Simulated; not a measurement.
# Hg2I4, a composed functional: a self-consistent calculation at fixed positions

Program: an electronic-structure code (development build), plane waves with its own PAW datasets. The cell is strained, with displaced atoms. It was generated, and needn't be a real material.

## Input

Lengths are in Å, energies in eV and positions fractional. Keys for the starting density, mixing and convergence are left out.

```yaml
crystal:
  lattice:
    - [2.39321, 3.745257, -0.000265]
    - [2.393259, -3.745288, 0.000964]
    - [-0.002059, 0.002312, -14.089996]
  atoms:
    - { symbol: Hg, position: [0.648749, 0.344988, 0.004288] }
    - { symbol: Hg, position: [0.352689, 0.655752, 0.51209] }
    - { symbol: I, position: [0.917322, 0.057501, 0.123415] }
    - { symbol: I, position: [0.119383, 0.933676, 0.63321] }
    - { symbol: I, position: [0.393835, 0.572683, 0.868579] }
    - { symbol: I, position: [0.592238, 0.401337, 0.367906] }
kpoints:
  mp_grid: { grid: [5, 5, 2], shift: [0.5, 0.5, 0.5] }
magnetization:
  spin_polarized: false
scf:
  occupations: { method: fermi_dirac }
  lower_state_search: "off"
hamiltonian:
  pseudopotentials: { kind: paw }
  xc: { exchange: { slater: 0.19, pbe: 0.81 }, correlation: lda }
basis:
  ecutwfc: 420
```

## Result

- Free energy: -57800.6785 eV per cell, -9633.4464 eV per atom (its zero depends on the PAW datasets)
- Energy extrapolated to zero smearing: -57800.6785 eV per cell
- Valence electrons: 108
- k-points at the start of the run: 25
- Spin: not polarised

Electrons near each atom are the smooth valence density's integral over a sphere (radii in Å: Hg 1.40, I 1.40). The spheres may overlap, only waves up to 11 Å⁻¹ are summed, and the values aren't ionic charges.

| Atom | Electrons |
|---|---|
| Hg 1 | 18.54 |
| Hg 2 | 18.54 |
| I 3 | 15.09 |
| I 4 | 15.12 |
| I 5 | 15.11 |
| I 6 | 15.07 |

Long-wave Fourier components of the smooth valence density, as the integral over the cell of the density times exp(-iG·r), in electrons:

| h k l | d, Å | Re | Im |
|---|---|---|---|
| 0 0 1 | 14.090 | 0.83 | 1.60 |
| 0 0 2 | 7.045 | 32.1 | -3.63 |
| 0 0 3 | 4.697 | 2.13 | 0.62 |
| 0 1 0 | 4.033 | -15.2 | -1.06 |
| 1 0 0 | 4.033 | -18.4 | -3.10 |
| 0 1 -1 | 3.878 | 17.0 | -21.6 |
| 1 0 -1 | 3.878 | -20.0 | 24.7 |
| 1 0 1 | 3.877 | 24.1 | 23.2 |
| 0 1 1 | 3.877 | -17.2 | -23.3 |
| 1 -1 0 | 3.745 | 12.3 | -2.11 |
| 1 -1 1 | 3.620 | -0.03 | -0.10 |
| 1 -1 -1 | 3.619 | 5.51 | 2.81 |
| 0 0 4 | 3.522 | -18.1 | -7.70 |
| 0 1 -2 | 3.501 | -17.9 | 38.4 |

This state isn't known to be the ground state.
